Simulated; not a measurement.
# Cs2Cu4Ag6, r2SCAN +U: a self-consistent calculation at fixed positions

Program: an electronic-structure code (development build), plane waves with its own PAW datasets. The cell is a known structure type with other elements put in, at an estimated volume. It was generated, and needn't be a real material.

## Input

Lengths are in Å, energies in eV and positions fractional. Keys for the starting density, mixing and convergence are left out.

```yaml
crystal:
  lattice:
    - [4.520722, 5.65491, 0.0]
    - [4.520722, -5.65491, 0.0]
    - [0.0, 0.0, -5.32454]
  atoms:
    - { symbol: Cs, position: [0.678, 0.322, 0.75] }
    - { symbol: Cs, position: [0.322, 0.678, 0.25] }
    - { symbol: Cu, position: [0.844, 0.844, 0.0] }
    - { symbol: Cu, position: [0.156, 0.156, 0.5] }
    - { symbol: Cu, position: [0.156, 0.156, 0.0] }
    - { symbol: Cu, position: [0.844, 0.844, 0.5] }
    - { symbol: Ag, position: [0.1181, 0.8819, 0.75] }
    - { symbol: Ag, position: [0.8819, 0.1181, 0.25] }
    - { symbol: Ag, position: [0.596, 0.8332, 0.75] }
    - { symbol: Ag, position: [0.404, 0.1668, 0.25] }
    - { symbol: Ag, position: [0.8332, 0.596, 0.25] }
    - { symbol: Ag, position: [0.1668, 0.404, 0.75] }
kpoints:
  mp_grid: { grid: [3, 3, 4], shift: [0.0, 0.0, 0.5] }
magnetization:
  spin_polarized: false
scf:
  occupations: { method: fermi_dirac }
  lower_state_search: "off"
hamiltonian:
  pseudopotentials: { kind: paw }
  xc: r2scan
  hubbard: { projectors: atomic, sites: [{ species: Cu, l: d, u_eff: 1.14 }] }
basis:
  ecutwfc: 500
```

## Result

- Free energy: -83510.6750 eV per cell, -6959.2229 eV per atom (its zero depends on the PAW datasets)
- Energy extrapolated to zero smearing: -83510.6238 eV per cell
- Valence electrons: 208
- k-points at the start of the run: 8
- Spin: not polarised

Electrons near each atom are the smooth valence density's integral over a sphere (radii in Å: Cs 1.40, Cu 1.40, Ag 1.40). The spheres may overlap, only waves up to 11 Å⁻¹ are summed, and the values aren't ionic charges.

| Atom | Electrons |
|---|---|
| Cs 1 | 6.70 |
| Cs 2 | 6.70 |
| Cu 3 | 19.19 |
| Cu 4 | 19.19 |
| Cu 5 | 19.19 |
| Cu 6 | 19.19 |
| Ag 7 | 18.30 |
| Ag 8 | 18.30 |
| Ag 9 | 18.27 |
| Ag 10 | 18.27 |
| Ag 11 | 18.27 |
| Ag 12 | 18.27 |

Eigenvalues of the Hubbard occupation matrices (for one spin):

- Cu 3 3d: 0.99 0.99 0.99 0.99 0.99
- Cu 4 3d: 0.99 0.99 0.99 0.99 0.99
- Cu 5 3d: 0.99 0.99 0.99 0.99 0.99
- Cu 6 3d: 0.99 0.99 0.99 0.99 0.99

Long-wave Fourier components of the smooth valence density, as its integral over the cell times exp(-iG·r), in electrons:

| h k l | d, Å | Re | Im |
|---|---|---|---|
| 0 1 0 | 7.062 | 48.4 | 0.00 |
| 1 0 0 | 7.062 | 48.4 | 0.00 |
| 1 -1 0 | 5.655 | 70.6 | 0.00 |
| 1 1 0 | 4.521 | -40.3 | 0.00 |
| 0 1 1 | 4.252 | -20.9 | 0.00 |
| 0 1 -1 | 4.252 | 20.9 | 0.00 |
| 1 0 1 | 4.252 | 20.9 | 0.00 |
| 1 0 -1 | 4.252 | -20.9 | 0.00 |
| 1 -1 1 | 3.877 | -22.3 | 0.00 |
| 1 -1 -1 | 3.877 | 22.3 | 0.00 |
| 0 2 0 | 3.531 | -30.3 | 0.00 |
| 2 0 0 | 3.531 | -30.3 | 0.00 |
| 1 -2 0 | 3.480 | 32.6 | 0.00 |
| 2 -1 0 | 3.480 | 32.6 | 0.00 |

This state isn't known to be the ground state.
